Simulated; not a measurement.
# ZrSrO3, LDA: a self-consistent calculation at fixed positions

Program: an electronic-structure code (development build), plane waves with its own PAW datasets. The cell is a known structure type with other elements put in, at an estimated volume, with no exact symmetry. It was generated, and needn't be a real material.

## Input

Lengths are in Å, energies in eV and positions fractional. Keys for the starting density, mixing and convergence are left out.

```yaml
crystal:
  lattice:
    - [4.06432846, 0.00924196, -0.02465646]
    - [0.00924196, 4.1138157, -0.01260952]
    - [-0.02465646, -0.01260952, 4.10550774]
  atoms:
    - { symbol: Zr, position: [0.990043, 0.98798, 0.990792] }
    - { symbol: Sr, position: [0.498928, 0.508698, 0.50192] }
    - { symbol: O, position: [0.493287, 0.993931, 0.997189] }
    - { symbol: O, position: [0.99679, 0.502008, 0.00568] }
    - { symbol: O, position: [0.994622, 0.002315, 0.492669] }
kpoints:
  mp_grid: { grid: [5, 5, 5], shift: [0.5, 0.0, 0.5] }
magnetization:
  spin_polarized: false
scf:
  occupations: { method: gaussian, width: 0.0409 }
  lower_state_search: "off"
hamiltonian:
  pseudopotentials: { kind: paw }
  xc: lda
basis:
  ecutwfc: 420
```

## Result

- Free energy: -9196.7643 eV per cell, -1839.3529 eV per atom (its zero depends on the PAW datasets)
- Energy extrapolated to zero smearing: -9196.7643 eV per cell
- Valence electrons: 40
- k-points at the start of the run: 63
- Spin: not polarised

Electrons near each atom are the smooth valence density's integral over a sphere (radii in Å: Zr 1.40, Sr 1.40, O 0.95). The spheres may overlap, only waves up to 11 Å⁻¹ are summed, and the values aren't ionic charges.

| Atom | Electrons |
|---|---|
| Zr 1 | 10.79 |
| Sr 2 | 7.98 |
| O 3 | 5.74 |
| O 4 | 5.73 |
| O 5 | 5.73 |

Long-wave Fourier components of the smooth valence density, as its integral over the cell times exp(-iG·r), in electrons:

| h k l | d, Å | Re | Im |
|---|---|---|---|
| 0 1 0 | 4.114 | 6.84 | 1.13 |
| 0 0 1 | 4.105 | 6.84 | 0.19 |
| 1 0 0 | 4.064 | 6.81 | 0.51 |
| 0 1 -1 | 2.915 | 5.71 | 0.17 |
| 1 0 -1 | 2.906 | 5.66 | 0.30 |
| 1 1 0 | 2.898 | 5.60 | 0.27 |
| 0 1 1 | 2.897 | 5.59 | 0.79 |
| 1 -1 0 | 2.885 | 5.60 | 0.25 |
| 1 0 1 | 2.871 | 5.55 | -0.03 |
| 1 1 -1 | 2.382 | -10.2 | 0.18 |
| 1 -1 -1 | 2.365 | -10.1 | -0.77 |
| 1 -1 1 | 2.356 | -10.1 | -0.39 |
| 1 1 1 | 2.353 | -10.1 | 0.54 |
| 0 2 0 | 2.057 | 15.3 | 0.30 |

This state isn't known to be the ground state.
